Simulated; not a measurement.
# Sn8O16, PBE +U: a self-consistent calculation at fixed positions

Program: an electronic-structure code (development build), plane waves with its own PAW datasets. The cell is a crystal's, with a point defect. It was generated, and needn't be a real material.

## Input

Lengths are in Å, energies in eV and positions fractional. Keys for the starting density, mixing and convergence are left out.

```yaml
crystal:
  lattice:
    - [4.72206572, 4.72206572, 0.0]
    - [-4.72206572, 4.72206572, 0.0]
    - [0.0, 0.0, 6.23312675]
  atoms:
    - { symbol: Sn, position: [0.0, 0.01061465, 0.013539094] }
    - { symbol: Sn, position: [0.0, 0.01061465, 0.486460906] }
    - { symbol: Sn, position: [0.5, 0.5, 0.0] }
    - { symbol: Sn, position: [0.5, 0.5, 0.5] }
    - { symbol: Sn, position: [0.5, 0.0, 0.25] }
    - { symbol: Sn, position: [0.5, 0.0, 0.75] }
    - { symbol: Sn, position: [0.0, 0.5, 0.25] }
    - { symbol: Sn, position: [0.0, 0.483496427, 0.75] }
    - { symbol: O, position: [0.304, 0.0, 0.0] }
    - { symbol: O, position: [0.304, 0.0, 0.5] }
    - { symbol: O, position: [0.804, 0.5, 0.0] }
    - { symbol: O, position: [0.804, 0.5, 0.5] }
    - { symbol: O, position: [0.696, 0.0, 0.0] }
    - { symbol: O, position: [0.696, 0.0, 0.5] }
    - { symbol: O, position: [0.196, 0.5, 0.0] }
    - { symbol: O, position: [0.196, 0.5, 0.5] }
    - { symbol: O, position: [0.5, 0.696, 0.25] }
    - { symbol: O, position: [0.5, 0.696, 0.75] }
    - { symbol: O, position: [0.0, 0.196, 0.25] }
    - { symbol: O, position: [0.0, 0.196, 0.75] }
    - { symbol: O, position: [0.5, 0.304, 0.25] }
    - { symbol: O, position: [0.5, 0.304, 0.75] }
    - { symbol: O, position: [0.0, 0.804, 0.25] }
    - { symbol: O, position: [0.0, 0.804, 0.75], spin: 1.0 }
kpoints:
  mp_grid: { grid: [3, 3, 3], shift: [0.5, 0.5, 0.5] }
magnetization:
  spin_polarized: true
scf:
  occupations: { method: fermi_dirac, width: 0.0621 }
hamiltonian:
  pseudopotentials: { kind: paw }
  xc: pbe
  hubbard:
    projectors: all-electron-ortho-atomic
    sites: [{ species: O, l: p, u_eff: 7.97 }]
basis:
  ecutwfc: 420
total_charge: 1
```

## Result

- Free energy: -57235.6049 eV per cell, -2384.8169 eV per atom (its zero depends on the PAW datasets)
- Energy extrapolated to zero smearing: -57235.6049 eV per cell
- Valence electrons: 207
- k-points at the start of the run: 8
- Spin: collinear

Electrons near each atom are the smooth valence density's integral over a sphere (radii in Å: Sn 1.40, O 0.95). The spheres may overlap, only waves up to 11 Å⁻¹ are summed, and the values aren't ionic charges. The spin moments are the program's own, from other spheres that don't overlap.

| Atom | Electrons | Spin moment, μB |
|---|---|---|
| Sn 1 | 12.78 | 0.00 |
| Sn 2 | 12.78 | 0.00 |
| Sn 3 | 12.72 | 0.00 |
| Sn 4 | 12.72 | 0.00 |
| Sn 5 | 12.72 | 0.00 |
| Sn 6 | 12.72 | 0.00 |
| Sn 7 | 12.71 | 0.00 |
| Sn 8 | 12.78 | 0.00 |
| O 9 | 5.90 | 0.01 |
| O 10 | 5.90 | 0.01 |
| O 11 | 5.90 | 0.00 |
| O 12 | 5.90 | 0.00 |
| O 13 | 5.90 | 0.01 |
| O 14 | 5.90 | 0.01 |
| O 15 | 5.90 | 0.00 |
| O 16 | 5.90 | 0.00 |
| O 17 | 5.90 | 0.00 |
| O 18 | 5.90 | 0.00 |
| O 19 | 5.99 | 0.00 |
| O 20 | 5.93 | 0.00 |
| O 21 | 5.90 | 0.00 |
| O 22 | 5.90 | 0.00 |
| O 23 | 5.91 | 0.00 |
| O 24 | 5.54 | 0.85 |

Long-wave Fourier components of the smooth valence density, as its integral over the cell times exp(-iG·r), in electrons:

| h k l | d, Å | Re | Im |
|---|---|---|---|
| 0 1 0 | 6.678 | -0.13 | -3.00 |
| 1 0 0 | 6.678 | -0.34 | 0.00 |
| 0 0 1 | 6.233 | 0.00 | -2.24 |
| 1 1 0 | 4.722 | -0.09 | -2.71 |
| 1 -1 0 | 4.722 | -0.09 | 2.71 |
| 0 1 1 | 4.557 | 1.30 | -1.81 |
| 0 1 -1 | 4.557 | -1.30 | 1.81 |
| 1 0 1 | 4.557 | 0.00 | -2.04 |
| 1 0 -1 | 4.557 | 0.00 | 2.04 |
| 1 1 1 | 3.764 | 1.15 | -1.64 |
| 1 1 -1 | 3.764 | -1.15 | 1.64 |
| 1 -1 1 | 3.764 | -1.15 | -1.64 |
| 1 -1 -1 | 3.764 | 1.15 | 1.64 |
| 0 2 0 | 3.339 | 77.5 | -0.75 |

This state isn't known to be the ground state.
